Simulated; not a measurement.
# SbPt3, r2SCAN: a self-consistent calculation at fixed positions

Program: an electronic-structure code (development build), plane waves with its own PAW datasets. The cell is a known structure type with other elements put in, at an estimated volume. It was generated, and needn't be a real material.

## Input

Lengths are in Å, energies in eV and positions fractional. Keys for the starting density, mixing and convergence are left out.

```yaml
crystal:
  lattice:
    - [4.622229, 0.0, 0.0]
    - [0.0, 2.860923, 0.0]
    - [0.0, 0.0, 5.008295]
  atoms:
    - { symbol: Sb, position: [0.0, 0.0, 0.0] }
    - { symbol: Pt, position: [0.5, 0.5, 0.17] }
    - { symbol: Pt, position: [0.0, 0.5, 0.5] }
    - { symbol: Pt, position: [0.5, 0.0, 0.65] }
kpoints:
  mp_grid: { grid: [4, 6, 4], shift: [0.5, 0.0, 0.0] }
magnetization:
  spin_polarized: false
scf:
  occupations: { method: fermi_dirac }
  lower_state_search: "off"
hamiltonian:
  pseudopotentials: { kind: paw }
  xc: r2scan
basis:
  ecutwfc: 500
```

## Result

- Free energy: -44109.5519 eV per cell, -11027.3880 eV per atom (its zero depends on the PAW datasets)
- Energy extrapolated to zero smearing: -44109.4973 eV per cell
- Valence electrons: 69
- k-points at the start of the run: 24
- Spin: not polarised

Electrons near each atom are the smooth valence density's integral over a sphere (radii in Å: Sb 1.40, Pt 1.40). The spheres may overlap, only waves up to 11 Å⁻¹ are summed, and the values aren't ionic charges.

| Atom | Electrons |
|---|---|
| Sb 1 | 13.21 |
| Pt 2 | 17.07 |
| Pt 3 | 17.09 |
| Pt 4 | 17.02 |

Long-wave Fourier components of the smooth valence density, as the integral over the cell of the density times exp(-iG·r), in electrons:

| h k l | d, Å | Re | Im |
|---|---|---|---|
| 0 0 1 | 5.008 | -4.48 | -0.98 |
| 1 0 0 | 4.622 | -2.85 | 0.00 |
| 1 0 1 | 3.397 | -1.12 | 0.81 |
| 1 0 -1 | 3.397 | -1.12 | -0.81 |
| 0 1 0 | 2.861 | -1.95 | 0.00 |
| 0 0 2 | 2.504 | 8.86 | -16.1 |
| 0 1 1 | 2.484 | 6.80 | 14.9 |
| 0 1 -1 | 2.484 | 6.80 | -14.9 |
| 1 1 0 | 2.433 | -1.36 | 0.00 |
| 1 -1 0 | 2.433 | -1.36 | 0.00 |
| 2 0 0 | 2.311 | 31.0 | 0.00 |
| 1 0 2 | 2.202 | 20.3 | 13.4 |
| 1 0 -2 | 2.202 | 20.3 | -13.4 |
| 1 1 1 | 2.188 | 21.8 | -12.5 |

This state isn't known to be the ground state.
